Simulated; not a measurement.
# La2Au2F2, a composed functional +U: a self-consistent calculation at fixed positions

Program: an electronic-structure code (development build), plane waves with its own PAW datasets. The cell is a known structure type with other elements put in, then strained and with its atoms displaced. It was generated, and needn't be a real material.

## Input

Lengths are in Å, energies in eV and positions fractional. Keys for the starting density, mixing and convergence are left out.

```yaml
crystal:
  lattice:
    - [4.133159, -0.017139, -0.121466]
    - [-2.081422, 3.685335, 0.072319]
    - [-0.222147, 0.024467, 7.466708]
  atoms:
    - { symbol: La, position: [0.007208, 0.020337, 0.994193] }
    - { symbol: La, position: [0.999286, 0.988099, 0.508455] }
    - { symbol: Au, position: [0.331041, 0.692634, 0.25172] }
    - { symbol: Au, position: [0.667708, 0.371719, 0.741041] }
    - { symbol: F, position: [0.303617, 0.661226, 0.769554] }
    - { symbol: F, position: [0.696139, 0.354939, 0.259532] }
kpoints:
  mp_grid: { grid: [5, 5, 3], shift: [0.5, 0.5, 0.0] }
magnetization:
  spin_polarized: false
scf:
  occupations: { method: fermi_dirac, width: 0.0289 }
  lower_state_search: "off"
hamiltonian:
  pseudopotentials: { kind: paw }
  xc: { exchange: { rpbe: 0.26, pbe: 0.74 }, correlation: lda }
  hubbard:
    projectors: all-electron-ortho-atomic
    sites: [{ species: La, l: f, u_eff: 3.62 }]
basis:
  ecutwfc: 420
```

## Result

- Free energy: -40763.9743 eV per cell, -6793.9957 eV per atom (its zero depends on the PAW datasets)
- Energy extrapolated to zero smearing: -40763.9684 eV per cell
- Valence electrons: 74
- k-points at the start of the run: 38
- Spin: not polarised

Electrons near each atom are the smooth valence density's integral over a sphere (radii in Å: La 1.40, Au 1.40, F 0.96). The spheres may overlap, only waves up to 11 Å⁻¹ are summed, and the values aren't ionic charges.

| Atom | Electrons |
|---|---|
| La 1 | 8.23 |
| La 2 | 8.27 |
| Au 3 | 18.05 |
| Au 4 | 18.12 |
| F 5 | 6.73 |
| F 6 | 6.72 |

Eigenvalues of the Hubbard occupation matrices (for one spin):

- La 1 4f: 0.00 0.00 0.01 0.01 0.01 0.02 0.02
- La 2 4f: 0.00 0.00 0.01 0.01 0.01 0.02 0.02

Long-wave Fourier components of the smooth valence density, as its integral over the cell times exp(-iG·r), in electrons:

| h k l | d, Å | Re | Im |
|---|---|---|---|
| 0 0 1 | 7.457 | -0.76 | 0.72 |
| 0 0 2 | 3.728 | -28.3 | 0.71 |
| 0 1 0 | 3.677 | -10.5 | 2.97 |
| 1 -1 0 | 3.611 | -9.10 | -2.95 |
| 1 0 0 | 3.587 | -6.93 | -0.24 |
| 1 -1 -1 | 3.322 | -12.8 | -2.43 |
| 0 1 1 | 3.305 | 12.2 | -3.07 |
| 1 0 -1 | 3.296 | 11.7 | -2.10 |
| 0 1 -1 | 3.290 | -11.4 | 3.73 |
| 1 -1 1 | 3.183 | 12.2 | 6.50 |
| 1 0 1 | 3.173 | -10.6 | -1.35 |
| 1 -1 -2 | 2.668 | 23.8 | 3.43 |
| 1 0 -2 | 2.650 | 18.0 | 0.10 |
| 0 1 2 | 2.626 | 21.0 | -3.01 |

This state isn't known to be the ground state.
